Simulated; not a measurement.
# BeCu, HSE06: a self-consistent calculation at fixed positions

Program: an electronic-structure code (development build), plane waves with its own PAW datasets. The cell is strained, with displaced atoms. It was generated, and needn't be a real material.

## Input

Lengths are in Å, energies in eV and positions fractional. Keys for the starting density, mixing and convergence are left out.

```yaml
crystal:
  lattice:
    - [2.698491, -0.136799, -0.030395]
    - [-0.136799, 2.660474, 0.068832]
    - [-0.030395, 0.068832, 2.738016]
  atoms:
    - { symbol: Be, position: [0.006202, 0.005003, 0.989399] }
    - { symbol: Cu, position: [0.51858, 0.495604, 0.490959], spin: 1.0 }
kpoints:
  mp_grid: { grid: [4, 4, 4], shift: [0, 0, 0] }
magnetization:
  spin_polarized: true
scf:
  occupations: { method: fermi_dirac }
hamiltonian:
  pseudopotentials: { kind: paw }
  xc: hse06
basis:
  ecutwfc: 420
```

## Result

The hybrid ran on the mesh above. Its free energy and density were then corrected to a 7×7×7 mesh, by adding the change that a PBE run showed between the two meshes.

- Free energy: -6717.1347 eV per cell, -3358.5673 eV per atom (its zero depends on the PAW datasets)
- Valence electrons: 21
- k-points at the start of the run: 36
- Spin: collinear, with every site's spin moment under 0.01 μB

Electrons near each atom are the smooth valence density's integral over a sphere (radii in Å: Be 1.31, Cu 1.40). The spheres may overlap, only waves up to 11 Å⁻¹ are summed, and the values aren't ionic charges.

| Atom | Electrons |
|---|---|
| Be 1 | 2.16 |
| Cu 2 | 19.02 |

Long-wave Fourier components of the smooth valence density, as the integral over the cell of the density times exp(-iG·r), in electrons:

| h k l | d, Å | Re | Im |
|---|---|---|---|
| 0 0 1 | 2.735 | -13.5 | -0.76 |
| 1 0 0 | 2.688 | -13.3 | 1.60 |
| 0 1 0 | 2.648 | -13.3 | -0.40 |
| 1 -1 0 | 1.989 | 11.2 | -1.63 |
| 0 1 1 | 1.951 | 11.1 | 0.94 |
| 1 0 -1 | 1.935 | 10.9 | -1.91 |
| 1 0 1 | 1.899 | 10.9 | -0.65 |
| 0 1 -1 | 1.857 | 10.7 | -0.31 |
| 1 1 0 | 1.798 | 10.3 | -0.92 |
| 1 -1 -1 | 1.649 | -9.42 | 1.92 |
| 1 -1 1 | 1.571 | -9.11 | 0.79 |
| 1 1 1 | 1.517 | -8.80 | 0.28 |
| 1 1 -1 | 1.488 | -8.51 | 1.25 |
| 0 0 2 | 1.367 | 7.55 | 0.86 |

This state isn't known to be the ground state.
